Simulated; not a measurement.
# Ni2Se2, a composed functional: a self-consistent calculation at fixed positions

Program: an electronic-structure code (development build), plane waves with its own PAW datasets. The cell is a known structure type with other elements put in, at an estimated volume. It was generated, and needn't be a real material.

## Input

Lengths are in Å, energies in eV and positions fractional. Keys for the starting density, mixing and convergence are left out.

```yaml
crystal:
  lattice:
    - [3.73683, 0.0, 0.0]
    - [0.0, 3.73683, 0.0]
    - [0.0, 0.0, 5.476714]
  atoms:
    - { symbol: Ni, position: [0.0, 0.0, 0.0], spin: 2.0 }
    - { symbol: Ni, position: [0.5, 0.5, 0.0], spin: 2.0 }
    - { symbol: Se, position: [0.0, 0.5, 0.26] }
    - { symbol: Se, position: [0.5, 0.0, 0.74] }
kpoints:
  mp_grid: { grid: [5, 5, 4], shift: [0, 0, 0] }
magnetization:
  spin_polarized: true
scf:
  occupations: { method: fermi_dirac }
hamiltonian:
  pseudopotentials: { kind: paw }
  xc: { preset: r2scan0, exx: 0.35 }
basis:
  ecutwfc: 500
```

## Result

- Free energy: -22639.3329 eV per cell, -5659.8332 eV per atom (its zero depends on the PAW datasets)
- Energy extrapolated to zero smearing: -22639.3329 eV per cell
- Valence electrons: 68
- k-points at the start of the run: 18
- Spin: collinear
- Total spin moment of the cell: about 4.0 μB

Electrons near each atom are the smooth valence density's integral over a sphere (radii in Å: Ni 1.38, Se 1.40). The spheres may overlap, only waves up to 11 Å⁻¹ are summed, and the values aren't ionic charges. The spin moments are the program's own, from other spheres that don't overlap.

| Atom | Electrons | Spin moment, μB |
|---|---|---|
| Ni 1 | 17.75 | 1.66 |
| Ni 2 | 17.75 | 1.66 |
| Se 3 | 15.37 | 0.18 |
| Se 4 | 15.37 | 0.18 |

Long-wave Fourier components of the smooth valence density, as its integral over the cell times exp(-iG·r), in electrons:

| h k l | d, Å | Re | Im |
|---|---|---|---|
| 0 0 1 | 5.477 | 30.7 | 0.00 |
| 0 1 1 | 3.087 | 0.00 | 22.2 |
| 0 1 -1 | 3.087 | 0.00 | -22.2 |
| 1 0 1 | 3.087 | -0.06 | -22.2 |
| 1 0 -1 | 3.087 | 0.06 | 22.2 |
| 0 0 2 | 2.738 | 5.51 | 0.00 |
| 1 1 0 | 2.642 | 5.27 | -0.12 |
| 1 -1 0 | 2.642 | 5.27 | -0.12 |
| 1 1 1 | 2.380 | 24.8 | -0.06 |
| 1 1 -1 | 2.380 | 24.8 | -0.06 |
| 1 -1 1 | 2.380 | 24.8 | -0.06 |
| 1 -1 -1 | 2.380 | 24.8 | -0.06 |
| 0 1 2 | 2.209 | 0.00 | -1.98 |
| 0 1 -2 | 2.209 | 0.00 | 1.98 |

This state isn't known to be the ground state.
